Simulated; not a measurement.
# S2SmRb, PBE +U: a self-consistent calculation at fixed positions

Program: an electronic-structure code (development build), plane waves with its own PAW datasets. The cell is a known structure type with other elements put in, then strained and with its atoms displaced. It was generated, and needn't be a real material.

## Input

Lengths are in Å, energies in eV and positions fractional. Keys for the starting density, mixing and convergence are left out.

```yaml
crystal:
  lattice:
    - [4.073991, -0.084193, -0.001067]
    - [-2.109909, 3.651183, 0.042152]
    - [0.046576, -2.314449, 7.601318]
  atoms:
    - { symbol: S, position: [0.157336, 0.443206, 0.718649] }
    - { symbol: S, position: [0.788285, 0.603298, 0.284737] }
    - { symbol: Sm, position: [0.559931, 0.033466, 0.502979], spin: -3.26 }
    - { symbol: Rb, position: [0.970525, 0.97454, 0.9799] }
kpoints:
  mp_grid: { grid: [5, 5, 3], shift: [0.0, 0.0, 0.5] }
magnetization:
  spin_polarized: true
scf:
  occupations: { method: gaussian, width: 0.0556 }
  lower_state_search: "off"
hamiltonian:
  pseudopotentials: { kind: paw }
  xc: pbe
  hubbard:
    projectors: all-electron-ortho-atomic
    sites: [{ species: Sm, l: f, u_eff: 3.74 }]
basis:
  ecutwfc: 420
```

## Result

- Free energy: -13321.3952 eV per cell, -3330.3488 eV per atom (its zero depends on the PAW datasets)
- Valence electrons: 37
- Spin: collinear
- Total spin moment of the cell: about -5.0 μB

Electrons near each atom are the smooth valence density's integral over a sphere (radii in Å: S 1.32, Sm 1.40, Rb 1.40). The spheres may overlap, only waves up to 11 Å⁻¹ are summed, and the values aren't ionic charges. The spin moments are the program's own, from other spheres that don't overlap.

| Atom | Electrons | Spin moment, μB |
|---|---|---|
| S 1 | 5.43 | 0.07 |
| S 2 | 5.33 | 0.09 |
| Sm 3 | 13.62 | -5.03 |
| Rb 4 | 7.51 | 0.00 |

Eigenvalues of the Hubbard occupation matrices (spin up; spin down):

- Sm 3 4f: 0.00 0.00 0.00 0.01 0.01 0.01 0.02; 0.05 0.13 1.00 1.00 1.00 1.00 1.00

Long-wave Fourier components of the smooth valence density, as its integral over the cell times exp(-iG·r), in electrons:

| h k l | d, Å | Re | Im |
|---|---|---|---|
| 0 0 1 | 7.628 | -8.68 | 1.23 |
| 0 0 2 | 3.814 | 8.75 | 1.10 |
| 1 -1 0 | 3.571 | -4.12 | 2.01 |
| 0 1 -1 | 3.549 | -6.72 | 2.35 |
| 0 1 0 | 3.463 | 8.59 | -0.40 |
| 1 0 0 | 3.451 | -1.47 | 4.95 |
| 1 -1 1 | 3.431 | 8.07 | -3.07 |
| 1 0 -1 | 3.323 | 7.46 | -4.21 |
| 1 -1 -1 | 3.069 | 18.1 | 0.04 |
| 0 1 -2 | 3.019 | 18.2 | -2.55 |
| 1 0 1 | 2.992 | 16.1 | -1.29 |
| 0 1 1 | 2.865 | -1.03 | 2.46 |
| 1 -1 2 | 2.818 | -2.74 | 3.17 |
| 1 0 -2 | 2.757 | -3.73 | 2.46 |

This state isn't known to be the ground state. An open f shell has many self-consistent states, and a run often ends in a higher one.
